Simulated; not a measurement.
# Se4LuRbKSc, r2SCAN: a self-consistent calculation at fixed positions

Program: an electronic-structure code (development build), plane waves with its own PAW datasets. The cell is a stack of two films. It was generated, and needn't be a real material.

## Input

Lengths are in Å, energies in eV and positions fractional. Keys for the starting density, mixing and convergence are left out.

```yaml
crystal:
  lattice:
    - [4.028214, 0.016805, 0.007893]
    - [-0.033418, -7.953335, -0.003551]
    - [0.014338, 0.003243, 7.408075]
  atoms:
    - { symbol: Se, position: [0.12817, 0.065971, 0.108489] }
    - { symbol: Se, position: [0.620232, 0.667342, 0.146527] }
    - { symbol: Lu, position: [0.128972, 0.800906, 0.392799] }
    - { symbol: Rb, position: [0.604689, 0.297395, 0.365808] }
    - { symbol: K, position: [0.159189, 0.320531, 0.86736] }
    - { symbol: Sc, position: [0.648026, 0.825474, 0.880124] }
    - { symbol: Se, position: [0.657227, 0.075882, 0.649558] }
    - { symbol: Se, position: [0.159076, 0.672363, 0.679076] }
kpoints:
  mp_grid: { grid: [5, 3, 3], shift: [0.0, 0.5, 0.5] }
magnetization:
  spin_polarized: false
scf:
  occupations: { method: fermi_dirac, width: 0.0206 }
  lower_state_search: "off"
hamiltonian:
  pseudopotentials: { kind: paw }
  xc: r2scan
basis:
  ecutwfc: 500
```

## Result

- Free energy: -43628.2697 eV per cell, -5453.5337 eV per atom (its zero depends on the PAW datasets)
- Energy extrapolated to zero smearing: -43628.2697 eV per cell
- Valence electrons: 118
- k-points at the start of the run: 23
- Spin: not polarised

Electrons near each atom are the smooth valence density's integral over a sphere (radii in Å: Se 1.40, Lu 1.40, Rb 1.40, K 1.40, Sc 1.40). The spheres may overlap, only waves up to 11 Å⁻¹ are summed, and the values aren't ionic charges.

| Atom | Electrons |
|---|---|
| Se 1 | 15.05 |
| Se 2 | 15.23 |
| Lu 3 | 22.82 |
| Rb 4 | 7.54 |
| K 5 | 7.92 |
| Sc 6 | 9.49 |
| Se 7 | 15.10 |
| Se 8 | 15.32 |

Long-wave Fourier components of the smooth valence density, as its integral over the cell times exp(-iG·r), in electrons:

| h k l | d, Å | Re | Im |
|---|---|---|---|
| 0 1 0 | 7.953 | 19.0 | 29.4 |
| 0 0 1 | 7.408 | -5.21 | -3.34 |
| 0 1 -1 | 5.423 | -9.43 | -8.24 |
| 0 1 1 | 5.418 | 5.70 | -9.60 |
| 1 0 0 | 4.028 | 7.36 | -10.5 |
| 0 2 0 | 3.977 | -26.1 | -15.9 |
| 0 0 2 | 3.704 | -8.89 | -8.84 |
| 1 -1 0 | 3.606 | -4.29 | -6.16 |
| 1 1 0 | 3.581 | 14.4 | 8.51 |
| 1 0 1 | 3.545 | -10.3 | 2.73 |
| 1 0 -1 | 3.533 | -1.86 | 9.40 |
| 0 2 -1 | 3.505 | 5.49 | -12.6 |
| 0 2 1 | 3.502 | 15.3 | -0.27 |
| 0 1 -2 | 3.359 | 11.0 | 2.36 |

This state isn't known to be the ground state.
